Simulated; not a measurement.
# K2F8Br2, PBE: a self-consistent calculation at fixed positions

Program: an electronic-structure code (development build), plane waves with its own PAW datasets. The cell is disordered. It was generated, and needn't be a real material.

## Input

Lengths are in Å, energies in eV and positions fractional. Keys for the starting density, mixing and convergence are left out.

```yaml
crystal:
  lattice:
    - [6.240941, -0.65799, -0.794095]
    - [-0.582093, 6.016756, -0.834501]
    - [0.542189, -1.045106, 6.058041]
  atoms:
    - { symbol: K, position: [0.19408, 0.25861, 0.283929] }
    - { symbol: K, position: [0.670884, 0.065922, 0.570138] }
    - { symbol: F, position: [0.194159, 0.964455, 0.578383] }
    - { symbol: F, position: [0.795124, 0.003514, 0.006659] }
    - { symbol: F, position: [0.974941, 0.66376, 0.46009] }
    - { symbol: F, position: [0.513714, 0.975746, 0.088023] }
    - { symbol: F, position: [0.544593, 0.452607, 0.038822] }
    - { symbol: F, position: [0.025143, 0.936421, 0.822121] }
    - { symbol: F, position: [0.911444, 0.604988, 0.74862] }
    - { symbol: F, position: [0.875876, 0.773629, 0.129537] }
    - { symbol: Br, position: [0.30155, 0.713062, 0.760933] }
    - { symbol: Br, position: [0.236721, 0.735308, 0.200942] }
kpoints:
  mp_grid: { grid: [3, 3, 3], shift: [0.5, 0.0, 0.5] }
magnetization:
  spin_polarized: false
scf:
  occupations: { method: fermi_dirac }
  lower_state_search: "off"
hamiltonian:
  pseudopotentials: { kind: paw }
  xc: pbe
basis:
  ecutwfc: 420
```

## Result

- Free energy: -15091.5445 eV per cell, -1257.6287 eV per atom (its zero depends on the PAW datasets)
- Energy extrapolated to zero smearing: -15091.3081 eV per cell
- Valence electrons: 88
- k-points at the start of the run: 14
- Spin: not polarised

Electrons near each atom are the smooth valence density's integral over a sphere (radii in Å: K 1.40, F 0.96, Br 1.40). The spheres may overlap, only waves up to 11 Å⁻¹ are summed, and the values aren't ionic charges.

| Atom | Electrons |
|---|---|
| K 1 | 7.82 |
| K 2 | 7.78 |
| F 3 | 6.56 |
| F 4 | 6.45 |
| F 5 | 6.51 |
| F 6 | 6.54 |
| F 7 | 6.49 |
| F 8 | 6.49 |
| F 9 | 6.47 |
| F 10 | 6.45 |
| Br 11 | 5.77 |
| Br 12 | 5.74 |

Long-wave Fourier components of the smooth valence density, as its integral over the cell times exp(-iG·r), in electrons:

| h k l | d, Å | Re | Im |
|---|---|---|---|
| 1 0 0 | 6.203 | 12.2 | -0.40 |
| 0 0 1 | 5.849 | 7.69 | 0.01 |
| 0 1 0 | 5.691 | 15.9 | 19.2 |
| 0 1 -1 | 4.940 | 7.23 | -0.26 |
| 1 -1 0 | 4.672 | -0.14 | -12.0 |
| 1 0 -1 | 4.436 | -5.68 | 2.97 |
| 1 0 1 | 4.096 | -12.6 | 15.7 |
| 1 -1 1 | 4.072 | 16.7 | 1.20 |
| 1 1 0 | 3.837 | -1.20 | 16.2 |
| 1 1 -1 | 3.685 | 4.78 | -6.85 |
| 0 1 1 | 3.553 | -4.22 | 5.52 |
| 1 -1 -1 | 3.338 | 3.79 | 11.4 |
| 2 0 0 | 3.102 | 2.11 | -0.45 |
| 0 1 -2 | 3.021 | 4.67 | 6.12 |

This state isn't known to be the ground state.
